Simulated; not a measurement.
# O6Ga2In2, PBE: a self-consistent calculation at fixed positions

Program: an electronic-structure code (development build), plane waves with its own PAW datasets. The cell is strained, with displaced atoms. It was generated, and needn't be a real material. It carries a charge of -2 e.

## Input

Lengths are in Å, energies in eV and positions fractional. Keys for the starting density, mixing and convergence are left out.

```yaml
crystal:
  lattice:
    - [1.650664, 2.829782, 0.027542]
    - [-1.579981, 2.788973, 0.051156]
    - [-0.085889, 0.16526, 11.591054]
  atoms:
    - { symbol: O, position: [0.329164, 0.32562, 0.077152] }
    - { symbol: O, position: [0.65408, 0.689278, 0.577602] }
    - { symbol: O, position: [0.318845, 0.322351, 0.408216] }
    - { symbol: O, position: [0.625639, 0.679805, 0.914017] }
    - { symbol: O, position: [0.041521, 0.939387, 0.256166] }
    - { symbol: O, position: [0.986165, 0.06088, 0.758638] }
    - { symbol: Ga, position: [0.276058, 0.349869, 0.258031] }
    - { symbol: Ga, position: [0.683166, 0.665494, 0.755444] }
    - { symbol: In, position: [0.994139, 0.003503, 0.003819] }
    - { symbol: In, position: [0.984957, 0.0063, 0.498214] }
kpoints:
  mp_grid: { grid: [6, 6, 2], shift: [0.5, 0.0, 0.5] }
magnetization:
  spin_polarized: false
scf:
  occupations: { method: fermi_dirac }
  lower_state_search: "off"
hamiltonian:
  pseudopotentials: { kind: paw }
  xc: pbe
total_charge: -2
basis:
  ecutwfc: 420
```

## Result

- Free energy: -22134.5126 eV per cell, -2213.4513 eV per atom (its zero depends on the PAW datasets)
- Energy extrapolated to zero smearing: -22134.4714 eV per cell
- Valence electrons: 90
- k-points at the start of the run: 36
- Spin: not polarised

Electrons near each atom are the smooth valence density's integral over a sphere (radii in Å: O 0.95, Ga 1.40, In 1.40). The spheres may overlap, only waves up to 11 Å⁻¹ are summed, and the values aren't ionic charges.

| Atom | Electrons |
|---|---|
| O 1 | 5.90 |
| O 2 | 5.88 |
| O 3 | 5.96 |
| O 4 | 5.92 |
| O 5 | 6.00 |
| O 6 | 5.95 |
| Ga 7 | 14.33 |
| Ga 8 | 13.87 |
| In 9 | 12.21 |
| In 10 | 12.16 |

Long-wave Fourier components of the smooth valence density, as the integral over the cell of the density times exp(-iG·r), in electrons:

| h k l | d, Å | Re | Im |
|---|---|---|---|
| 0 0 1 | 11.587 | 0.01 | -0.60 |
| 0 0 2 | 5.793 | -1.09 | 3.47 |
| 0 0 3 | 3.862 | 0.83 | -0.91 |
| 0 0 4 | 2.897 | 32.1 | -6.21 |
| 1 0 0 | 2.831 | 8.39 | -1.55 |
| 1 1 0 | 2.808 | 2.42 | -1.87 |
| 0 1 0 | 2.769 | 5.36 | 0.21 |
| 1 0 1 | 2.751 | -25.6 | -3.15 |
| 1 0 -1 | 2.749 | 24.2 | 2.78 |
| 1 1 1 | 2.747 | 23.2 | 0.48 |
| 1 1 -1 | 2.711 | -20.7 | -2.23 |
| 0 1 1 | 2.710 | -18.9 | 0.93 |
| 0 1 -1 | 2.677 | 18.5 | -0.41 |
| 1 1 2 | 2.555 | 11.9 | 1.30 |

This state isn't known to be the ground state.
